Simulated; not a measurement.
# F6SrVCs2, r2SCAN: a self-consistent calculation at fixed positions

Program: an electronic-structure code (development build), plane waves with its own PAW datasets. The cell is a known structure type with other elements put in, then strained and with its atoms displaced. It was generated, and needn't be a real material.

## Input

Lengths are in Å, energies in eV and positions fractional. Keys for the starting density, mixing and convergence are left out.

```yaml
crystal:
  lattice:
    - [-0.179468, 4.565269, 4.399092]
    - [4.502331, -0.072053, 4.291676]
    - [4.508658, 4.464181, -0.07838]
  atoms:
    - { symbol: F, position: [0.780105, 0.214396, 0.217297] }
    - { symbol: F, position: [0.280729, 0.732959, 0.222062] }
    - { symbol: F, position: [0.232475, 0.769686, 0.780713] }
    - { symbol: F, position: [0.806275, 0.217096, 0.771249] }
    - { symbol: F, position: [0.203113, 0.221731, 0.795323] }
    - { symbol: F, position: [0.810526, 0.775883, 0.231528] }
    - { symbol: Sr, position: [0.528153, 0.51927, 0.509934] }
    - { symbol: V, position: [0.056045, 0.979967, 0.935247] }
    - { symbol: Cs, position: [0.221732, 0.237418, 0.266859] }
    - { symbol: Cs, position: [0.762187, 0.747384, 0.757506] }
kpoints:
  mp_grid: { grid: [4, 4, 4], shift: [0.0, 0.0, 0.5] }
magnetization:
  spin_polarized: false
scf:
  occupations: { method: fermi_dirac }
  lower_state_search: "off"
hamiltonian:
  pseudopotentials: { kind: paw }
  xc: r2scan
basis:
  ecutwfc: 500
```

## Result

- Free energy: -22713.6818 eV per cell, -2271.3682 eV per atom (its zero depends on the PAW datasets)
- Energy extrapolated to zero smearing: -22713.5423 eV per cell
- Valence electrons: 83
- k-points at the start of the run: 32
- Spin: not polarised

Electrons near each atom are the smooth valence density's integral over a sphere (radii in Å: F 0.96, Sr 1.40, V 1.40, Cs 1.40). The spheres may overlap, only waves up to 11 Å⁻¹ are summed, and the values aren't ionic charges.

| Atom | Electrons |
|---|---|
| F 1 | 6.70 |
| F 2 | 6.71 |
| F 3 | 6.88 |
| F 4 | 6.77 |
| F 5 | 6.81 |
| F 6 | 6.75 |
| Sr 7 | 8.05 |
| V 8 | 13.73 |
| Cs 9 | 6.71 |
| Cs 10 | 6.70 |

Long-wave Fourier components of the smooth valence density, as its integral over the cell times exp(-iG·r), in electrons:

| h k l | d, Å | Re | Im |
|---|---|---|---|
| 1 0 0 | 5.352 | 12.0 | -2.82 |
| 0 0 1 | 5.200 | 9.63 | 4.36 |
| 0 1 0 | 5.183 | 9.11 | 2.40 |
| 1 1 1 | 5.079 | 11.7 | 3.62 |
| 0 1 1 | 4.590 | 18.3 | 4.95 |
| 1 0 1 | 4.548 | 19.4 | 0.37 |
| 1 1 0 | 4.382 | 20.4 | -6.16 |
| 1 -1 0 | 3.293 | 10.1 | 0.88 |
| 1 0 -1 | 3.237 | 8.40 | -9.03 |
| 1 1 2 | 3.171 | 8.15 | 0.62 |
| 2 1 1 | 3.164 | 11.2 | 1.66 |
| 0 1 -1 | 3.147 | 9.41 | -3.88 |
| 1 2 1 | 3.106 | 9.62 | 1.89 |
| 1 -1 -1 | 2.817 | -1.60 | -5.64 |

This state isn't known to be the ground state.
